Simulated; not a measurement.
# Cd4Nd2, PBE: a self-consistent calculation at fixed positions

Program: an electronic-structure code (development build), plane waves with its own PAW datasets. The cell is disordered. It was generated, and needn't be a real material.

## Input

Lengths are in Å, energies in eV and positions fractional. Keys for the starting density, mixing and convergence are left out.

```yaml
crystal:
  lattice:
    - [4.839669, -0.477377, 0.474742]
    - [-0.069701, 5.046234, -0.509104]
    - [-0.558926, 0.465731, 5.621951]
  atoms:
    - { symbol: Cd, position: [0.916167, 0.658097, 0.982386] }
    - { symbol: Cd, position: [0.392357, 0.491135, 0.940413] }
    - { symbol: Cd, position: [0.16388, 0.078298, 0.210289] }
    - { symbol: Cd, position: [0.686977, 0.254825, 0.234516] }
    - { symbol: Nd, position: [0.736619, 0.109585, 0.730059] }
    - { symbol: Nd, position: [0.148086, 0.584455, 0.47811] }
kpoints:
  mp_grid: { grid: [4, 4, 3], shift: [0.5, 0.0, 0.0] }
magnetization:
  spin_polarized: false
scf:
  occupations: { method: fermi_dirac }
  lower_state_search: "off"
hamiltonian:
  pseudopotentials: { kind: paw }
  xc: pbe
basis:
  ecutwfc: 420
```

## Result

- Free energy: -47674.2432 eV per cell, -7945.7072 eV per atom (its zero depends on the PAW datasets)
- Energy extrapolated to zero smearing: -47673.6229 eV per cell
- Valence electrons: 108
- k-points at the start of the run: 24
- Spin: not polarised

Electrons near each atom are the smooth valence density's integral over a sphere (radii in Å: Cd 1.40, Nd 1.40). The spheres may overlap, only waves up to 11 Å⁻¹ are summed, and the values aren't ionic charges.

| Atom | Electrons |
|---|---|
| Cd 1 | 19.17 |
| Cd 2 | 19.12 |
| Cd 3 | 19.09 |
| Cd 4 | 19.18 |
| Nd 5 | 11.65 |
| Nd 6 | 11.67 |

Long-wave Fourier components of the smooth valence density, as its integral over the cell times exp(-iG·r), in electrons:

| h k l | d, Å | Re | Im |
|---|---|---|---|
| 0 0 1 | 5.668 | 27.8 | -16.9 |
| 0 1 0 | 5.035 | -12.8 | -13.2 |
| 1 0 0 | 4.850 | 8.85 | 1.00 |
| 0 1 -1 | 3.797 | 4.64 | 17.2 |
| 0 1 1 | 3.731 | -30.3 | -6.56 |
| 1 -1 0 | 3.725 | -2.51 | -11.4 |
| 1 0 -1 | 3.706 | 3.64 | 8.39 |
| 1 0 1 | 3.664 | -6.35 | -3.62 |
| 1 1 0 | 3.300 | 15.3 | 20.0 |
| 1 -1 1 | 3.119 | -0.11 | -10.5 |
| 1 -1 -1 | 3.107 | 36.6 | -12.9 |
| 1 1 -1 | 2.876 | 15.1 | 11.4 |
| 0 0 2 | 2.834 | -2.06 | 3.19 |
| 1 1 1 | 2.828 | -16.8 | -2.26 |

This state isn't known to be the ground state.
